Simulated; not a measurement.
# Cd7F16, a composed functional: a self-consistent calculation at fixed positions

Program: an electronic-structure code (development build), plane waves with its own PAW datasets. The cell is a crystal's, with a point defect. It was generated, and needn't be a real material.

## Input

Lengths are in Å, energies in eV and positions fractional. Keys for the starting density, mixing and convergence are left out.

```yaml
crystal:
  lattice:
    - [2.653555, -2.619797, 5.231023]
    - [-0.050067, -5.190682, -5.181533]
    - [5.184023, 5.199335, 0.041414]
  atoms:
    - { symbol: Cd, position: [0.019066, 0.978417, 0.002884] }
    - { symbol: Cd, position: [0.007358, 0.001143, 0.502298] }
    - { symbol: Cd, position: [0.469861, 0.981166, 0.750846] }
    - { symbol: Cd, position: [0.001687, 0.493067, 0.963107] }
    - { symbol: Cd, position: [0.991858, 0.505777, 0.508343] }
    - { symbol: Cd, position: [0.508702, 0.511542, 0.7483] }
    - { symbol: Cd, position: [0.518118, 0.518921, 0.259665] }
    - { symbol: F, position: [0.106233, 0.878745, 0.154208] }
    - { symbol: F, position: [0.077729, 0.831069, 0.668678] }
    - { symbol: F, position: [0.628595, 0.866293, 0.949147] }
    - { symbol: F, position: [0.608388, 0.871183, 0.448595] }
    - { symbol: F, position: [0.120177, 0.381608, 0.196318] }
    - { symbol: F, position: [0.157251, 0.407764, 0.719771] }
    - { symbol: F, position: [0.601794, 0.371395, 0.952505] }
    - { symbol: F, position: [0.631215, 0.370767, 0.42285] }
    - { symbol: F, position: [0.401021, 0.617843, 0.59261] }
    - { symbol: F, position: [0.386265, 0.640005, 0.074312] }
    - { symbol: F, position: [0.860173, 0.594015, 0.29982] }
    - { symbol: F, position: [0.871371, 0.622183, 0.81579] }
    - { symbol: F, position: [0.394439, 0.100242, 0.569261] }
    - { symbol: F, position: [0.378658, 0.146621, 0.057532] }
    - { symbol: F, position: [0.87421, 0.12059, 0.308772] }
    - { symbol: F, position: [0.895816, 0.143152, 0.853119] }
kpoints:
  mp_grid: { grid: [3, 3, 3], shift: [0.5, 0.0, 0.0] }
magnetization:
  spin_polarized: false
scf:
  occupations: { method: fermi_dirac }
  lower_state_search: "off"
hamiltonian:
  pseudopotentials: { kind: paw }
  xc:
    exchange: { pbe: { weight: 1.0, kappa: 0.682, mu: 0.1658 } }
    correlation: lyp
basis:
  ecutwfc: 420
```

## Result

- Free energy: -70295.9003 eV per cell, -3056.3435 eV per atom (its zero depends on the PAW datasets)
- Energy extrapolated to zero smearing: -70295.6556 eV per cell
- Valence electrons: 252
- k-points at the start of the run: 14
- Spin: not polarised

Electrons near each atom are the smooth valence density's integral over a sphere (radii in Å: Cd 1.40, F 0.96). The spheres may overlap, only waves up to 11 Å⁻¹ are summed, and the values aren't ionic charges.

| Atom | Electrons |
|---|---|
| Cd 1 | 19.29 |
| Cd 2 | 18.51 |
| Cd 3 | 18.80 |
| Cd 4 | 18.96 |
| Cd 5 | 18.97 |
| Cd 6 | 19.04 |
| Cd 7 | 18.89 |
| F 8 | 6.81 |
| F 9 | 6.80 |
| F 10 | 6.64 |
| F 11 | 6.66 |
| F 12 | 6.67 |
| F 13 | 6.79 |
| F 14 | 6.71 |
| F 15 | 6.67 |
| F 16 | 6.79 |
| F 17 | 6.62 |
| F 18 | 6.73 |
| F 19 | 6.81 |
| F 20 | 6.66 |
| F 21 | 6.69 |
| F 22 | 6.63 |
| F 23 | 6.69 |

Long-wave Fourier components of the smooth valence density, as its integral over the cell times exp(-iG·r), in electrons:

| h k l | d, Å | Re | Im |
|---|---|---|---|
| 0 1 -1 | 6.274 | 6.59 | -12.5 |
| 0 0 1 | 6.224 | 3.16 | 21.9 |
| 1 0 0 | 6.059 | 16.1 | -0.23 |
| 0 1 0 | 5.951 | -21.3 | 8.79 |
| 1 -1 0 | 5.195 | 17.1 | -6.04 |
| 1 -1 1 | 4.808 | 2.49 | -20.3 |
| 1 0 -1 | 4.766 | -4.03 | 8.65 |
| 1 1 -1 | 4.015 | 2.18 | 22.2 |
| 1 0 1 | 4.013 | 9.98 | -15.1 |
| 1 1 0 | 3.679 | 14.5 | -9.12 |
| 0 1 -2 | 3.671 | 17.2 | 6.28 |
| 1 -2 1 | 3.516 | 5.45 | -20.9 |
| 0 2 -1 | 3.503 | -3.95 | -9.88 |
| 1 -1 -1 | 3.482 | 1.82 | 17.7 |

This state isn't known to be the ground state.
